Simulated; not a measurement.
# BrH3Ba2, r2SCAN: a self-consistent calculation at fixed positions

Program: an electronic-structure code (development build), plane waves with its own PAW datasets. The cell is a slab in vacuum. It was generated, and needn't be a real material.

## Input

Lengths are in Å, energies in eV and positions fractional. Keys for the starting density, mixing and convergence are left out.

```yaml
crystal:
  lattice:
    - [4.609701, 0.0, 0.0]
    - [0.063907, 7.736713, 0.0]
    - [0.0, 0.0, 17.04808411]
  atoms:
    - { symbol: Br, position: [0.410589, 0.504337, 0.57794604] }
    - { symbol: H, position: [0.406984, 0.155306, 0.42205396] }
    - { symbol: H, position: [0.900768, 0.854619, 0.49954268] }
    - { symbol: H, position: [0.407401, 0.014039, 0.57333155] }
    - { symbol: Ba, position: [0.387403, 0.807343, 0.42282147] }
    - { symbol: Ba, position: [0.92011, 0.200334, 0.49420973] }
kpoints:
  mp_grid: { grid: [4, 3, 1], shift: [0.0, 0.0, 0.0] }
magnetization:
  spin_polarized: false
scf:
  occupations: { method: fermi_dirac }
hamiltonian:
  pseudopotentials: { kind: paw }
  xc: r2scan
basis:
  ecutwfc: 500
efield:
  axis: 3
  dipole_correction: true
```

## Result

- Free energy: -14772.3703 eV per cell, -2462.0617 eV per atom (its zero depends on the PAW datasets)
- Energy extrapolated to zero smearing: -14772.3494 eV per cell
- Valence electrons: 30
- k-points at the start of the run: 7
- Spin: not polarised

Electrons near each atom are the smooth valence density's integral over a sphere (radii in Å: Br 1.40, H 0.66, Ba 1.40). The spheres may overlap, only waves up to 11 Å⁻¹ are summed, and the values aren't ionic charges.

| Atom | Electrons |
|---|---|
| Br 1 | 6.02 |
| H 2 | 0.62 |
| H 3 | 0.60 |
| H 4 | 0.55 |
| Ba 5 | 7.31 |
| Ba 6 | 7.30 |

Long-wave Fourier components of the smooth valence density, as the integral over the cell of the density times exp(-iG·r), in electrons:

| h k l | d, Å | Re | Im |
|---|---|---|---|
| 0 0 1 | 17.048 | -26.9 | -1.33 |
| 0 0 2 | 8.524 | 19.1 | 2.08 |
| 0 1 0 | 7.737 | 1.46 | -0.17 |
| 0 1 1 | 7.045 | 0.83 | -3.30 |
| 0 1 -1 | 7.045 | -4.07 | 4.97 |
| 0 1 2 | 5.729 | -1.95 | 4.23 |
| 0 1 -2 | 5.729 | 5.90 | -9.13 |
| 0 0 3 | 5.683 | -9.84 | -2.18 |
| 1 0 0 | 4.609 | -4.58 | -4.28 |
| 0 1 3 | 4.580 | 1.68 | -2.75 |
| 0 1 -3 | 4.580 | -6.29 | 11.1 |
| 1 0 1 | 4.450 | 2.78 | 3.32 |
| 1 0 -1 | 4.450 | 3.75 | 3.27 |
| 0 0 4 | 4.262 | 2.25 | 1.79 |

This state isn't known to be the ground state.
